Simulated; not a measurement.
# Cr4Cl8, PBE: a self-consistent calculation at fixed positions

Program: an electronic-structure code (development build), plane waves with its own PAW datasets. The cell is a crystal's, with a point defect. It was generated, and needn't be a real material.

## Input

Lengths are in Å, energies in eV and positions fractional. Keys for the starting density, mixing and convergence are left out.

```yaml
crystal:
  lattice:
    - [5.816697, -0.027735, 0.022751]
    - [-0.017469, 6.752869, 3.541884]
    - [0.026567, 0.022448, 7.041138]
  atoms:
    - { symbol: Cr, position: [0.996668, 0.042198, 0.974001] }
    - { symbol: Cr, position: [0.990751, 0.977369, 0.526968] }
    - { symbol: Cl, position: [0.501946, 0.51487, 0.000356] }
    - { symbol: Cr, position: [0.504806, 0.490835, 0.511131] }
    - { symbol: Cl, position: [0.284845, 0.368897, 0.322314] }
    - { symbol: Cl, position: [0.284524, 0.35786, 0.828473] }
    - { symbol: Cl, position: [0.723612, 0.594596, 0.199802] }
    - { symbol: Cl, position: [0.717941, 0.599266, 0.741426] }
    - { symbol: Cl, position: [0.791648, 0.135588, 0.189226] }
    - { symbol: Cl, position: [0.770304, 0.124359, 0.649925] }
    - { symbol: Cr, position: [0.255116, 0.860681, 0.319187] }
    - { symbol: Cl, position: [0.249831, 0.865869, 0.807664] }
kpoints:
  mp_grid: { grid: [3, 3, 3], shift: [0.5, 0.0, 0.5] }
magnetization:
  spin_polarized: false
scf:
  occupations: { method: fermi_dirac }
  lower_state_search: "off"
hamiltonian:
  pseudopotentials: { kind: paw }
  xc: pbe
basis:
  ecutwfc: 420
```

## Result

- Free energy: -22140.2319 eV per cell, -1845.0193 eV per atom (its zero depends on the PAW datasets)
- Energy extrapolated to zero smearing: -22139.8187 eV per cell
- Valence electrons: 112
- k-points at the start of the run: 14
- Spin: not polarised

Electrons near each atom are the smooth valence density's integral over a sphere (radii in Å: Cr 1.40, Cl 1.28). The spheres may overlap, only waves up to 11 Å⁻¹ are summed, and the values aren't ionic charges.

| Atom | Electrons |
|---|---|
| Cr 1 | 13.02 |
| Cr 2 | 13.35 |
| Cl 3 | 6.47 |
| Cr 4 | 13.21 |
| Cl 5 | 6.21 |
| Cl 6 | 6.23 |
| Cl 7 | 6.27 |
| Cl 8 | 6.31 |
| Cl 9 | 6.25 |
| Cl 10 | 6.34 |
| Cr 11 | 12.82 |
| Cl 12 | 6.21 |

Long-wave Fourier components of the smooth valence density, as the integral over the cell of the density times exp(-iG·r), in electrons:

| h k l | d, Å | Re | Im |
|---|---|---|---|
| 0 1 0 | 6.741 | 8.71 | 1.48 |
| 0 1 1 | 6.258 | 6.00 | -5.15 |
| 0 0 1 | 6.225 | -9.33 | -1.38 |
| 1 0 0 | 5.816 | 3.91 | -5.45 |
| 1 -1 0 | 4.424 | 35.8 | -2.83 |
| 1 1 0 | 4.383 | 48.7 | -7.23 |
| 1 0 1 | 4.274 | 0.96 | 4.49 |
| 1 1 1 | 4.266 | -13.6 | -6.91 |
| 1 -1 -1 | 4.255 | 0.13 | -3.91 |
| 1 0 -1 | 4.226 | 11.6 | 0.00 |
| 0 2 1 | 3.799 | -1.24 | -7.96 |
| 0 1 -1 | 3.777 | -1.43 | -3.90 |
| 0 1 2 | 3.520 | -0.29 | -4.99 |
| 0 2 0 | 3.371 | 30.9 | 4.43 |

This state isn't known to be the ground state. Spin polarisation was switched off, and a magnetic state may lie much lower.
